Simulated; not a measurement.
# NiMn3N, PBE: a self-consistent calculation at fixed positions

Program: an electronic-structure code (development build), plane waves with its own PAW datasets. The cell matches entry 1009044 of the Crystallography Open Database, at 1.041 times its volume per atom.

## Input

Lengths are in Å, energies in eV and positions fractional. Keys for the starting density, mixing and convergence are left out.

```yaml
crystal:
  lattice:
    - [3.938171, 0.0, 0.0]
    - [0.0, 3.938171, 0.0]
    - [0.0, 0.0, 3.938171]
  atoms:
    - { symbol: Ni, position: [0.0, 0.0, 0.0] }
    - { symbol: Mn, position: [0.0, 0.5, 0.5] }
    - { symbol: Mn, position: [0.5, 0.0, 0.5] }
    - { symbol: Mn, position: [0.5, 0.5, 0.0] }
    - { symbol: "N", position: [0.5, 0.5, 0.5] }
kpoints:
  mp_grid: { grid: [5, 5, 5], shift: [0.0, 0.0, 0.0] }
magnetization:
  spin_polarized: false
scf:
  occupations: { method: fermi_dirac }
  lower_state_search: "off"
hamiltonian:
  pseudopotentials: { kind: paw }
  xc: pbe
basis:
  ecutwfc: 420
```

## Result

- Free energy: -17919.5113 eV per cell, -3583.9023 eV per atom (its zero depends on the PAW datasets)
- Energy extrapolated to zero smearing: -17919.3511 eV per cell
- Valence electrons: 68
- k-points at the start of the run: 10
- Spin: not polarised

Electrons near each atom are the smooth valence density's integral over a sphere (radii in Å: Ni 1.38, Mn 1.40, N 1.02). The spheres may overlap, only waves up to 11 Å⁻¹ are summed, and the values aren't ionic charges.

| Atom | Electrons |
|---|---|
| Ni 1 | 17.38 |
| Mn 2 | 14.77 |
| Mn 3 | 14.77 |
| Mn 4 | 14.77 |
| N 5 | 5.10 |

Long-wave Fourier components of the smooth valence density, as its integral over the cell times exp(-iG·r), in electrons:

| h k l | d, Å | Re | Im |
|---|---|---|---|
| 0 0 1 | 3.938 | -0.65 | 0.00 |
| 0 1 0 | 3.938 | -0.65 | 0.00 |
| 1 0 0 | 3.938 | -0.65 | 0.00 |
| 0 1 1 | 2.785 | 6.27 | 0.00 |
| 0 1 -1 | 2.785 | 6.27 | 0.00 |
| 1 0 1 | 2.785 | 6.27 | 0.00 |
| 1 0 -1 | 2.785 | 6.27 | 0.00 |
| 1 1 0 | 2.785 | 6.27 | 0.00 |
| 1 -1 0 | 2.785 | 6.27 | 0.00 |
| 1 1 1 | 2.274 | 34.2 | 0.00 |
| 1 1 -1 | 2.274 | 34.2 | 0.00 |
| 1 -1 1 | 2.274 | 34.2 | 0.00 |
| 1 -1 -1 | 2.274 | 34.2 | 0.00 |
| 0 0 2 | 1.969 | 34.3 | 0.00 |

This state isn't known to be the ground state.
